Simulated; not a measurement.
# Pd2LaAl3, PBE with spin-orbit coupling: a self-consistent calculation at fixed positions

Program: an electronic-structure code (development build), plane waves with its own PAW datasets. The cell is strained, with displaced atoms. It was generated, and needn't be a real material.

## Input

Lengths are in Å, energies in eV and positions fractional. Keys for the starting density, mixing and convergence are left out.

```yaml
crystal:
  lattice:
    - [5.622209, 0.085924, -0.018554]
    - [-2.736692, 4.782627, 0.00807]
    - [-0.014237, -0.001069, 4.191545]
  atoms:
    - { symbol: Pd, position: [0.359464, 0.676243, 0.966371] }
    - { symbol: Pd, position: [0.612614, 0.290799, 0.050467] }
    - { symbol: La, position: [0.98521, 0.991966, 0.017479] }
    - { symbol: Al, position: [0.486586, 0.033244, 0.477878] }
    - { symbol: Al, position: [0.476688, 0.519286, 0.389164] }
    - { symbol: Al, position: [0.990212, 0.494681, 0.462585] }
kpoints:
  mp_grid: { grid: [4, 4, 4], shift: [0.0, 0.5, 0.0] }
magnetization:
  noncollinear: true
  spin_orbit: true
scf:
  occupations: { method: fermi_dirac, width: 0.013 }
hamiltonian:
  pseudopotentials: { kind: paw_fr }
  xc: pbe
basis:
  ecutwfc: 420
```

## Result

- Free energy: -21820.9377 eV per cell, -3636.8230 eV per atom (its zero depends on the PAW datasets)
- Energy extrapolated to zero smearing: -21820.9362 eV per cell
- Valence electrons: 56
- k-points at the start of the run: 32
- Spin: spinor wavefunctions, with every site's spin moment under 0.01 μB

Electrons near each atom are the smooth valence density's integral over a sphere (radii in Å: Pd 1.40, La 1.40, Al 1.40). The spheres may overlap, only waves up to 11 Å⁻¹ are summed, and the values aren't ionic charges.

| Atom | Electrons |
|---|---|
| Pd 1 | 17.51 |
| Pd 2 | 17.65 |
| La 3 | 8.21 |
| Al 4 | 2.51 |
| Al 5 | 2.68 |
| Al 6 | 2.12 |

Long-wave Fourier components of the smooth valence density, as the integral over the cell of the density times exp(-iG·r), in electrons:

| h k l | d, Å | Re | Im |
|---|---|---|---|
| 1 0 0 | 4.922 | -15.7 | -1.50 |
| 0 1 0 | 4.824 | -5.08 | -0.94 |
| 1 -1 0 | 4.793 | -7.19 | 0.43 |
| 0 0 1 | 4.191 | 30.2 | -3.57 |
| 1 0 -1 | 3.201 | -16.0 | -2.44 |
| 1 0 1 | 3.182 | -7.08 | 0.03 |
| 0 1 -1 | 3.164 | 2.48 | -0.07 |
| 1 -1 -1 | 3.164 | 0.90 | 0.75 |
| 0 1 1 | 3.163 | -9.42 | -0.35 |
| 1 -1 1 | 3.147 | -10.5 | 0.76 |
| 1 1 0 | 2.829 | 23.0 | 4.43 |
| 2 -1 0 | 2.810 | 23.8 | 1.88 |
| 1 -2 0 | 2.755 | 24.5 | -2.96 |
| 2 0 0 | 2.461 | 2.52 | 0.45 |

This state isn't known to be the ground state.
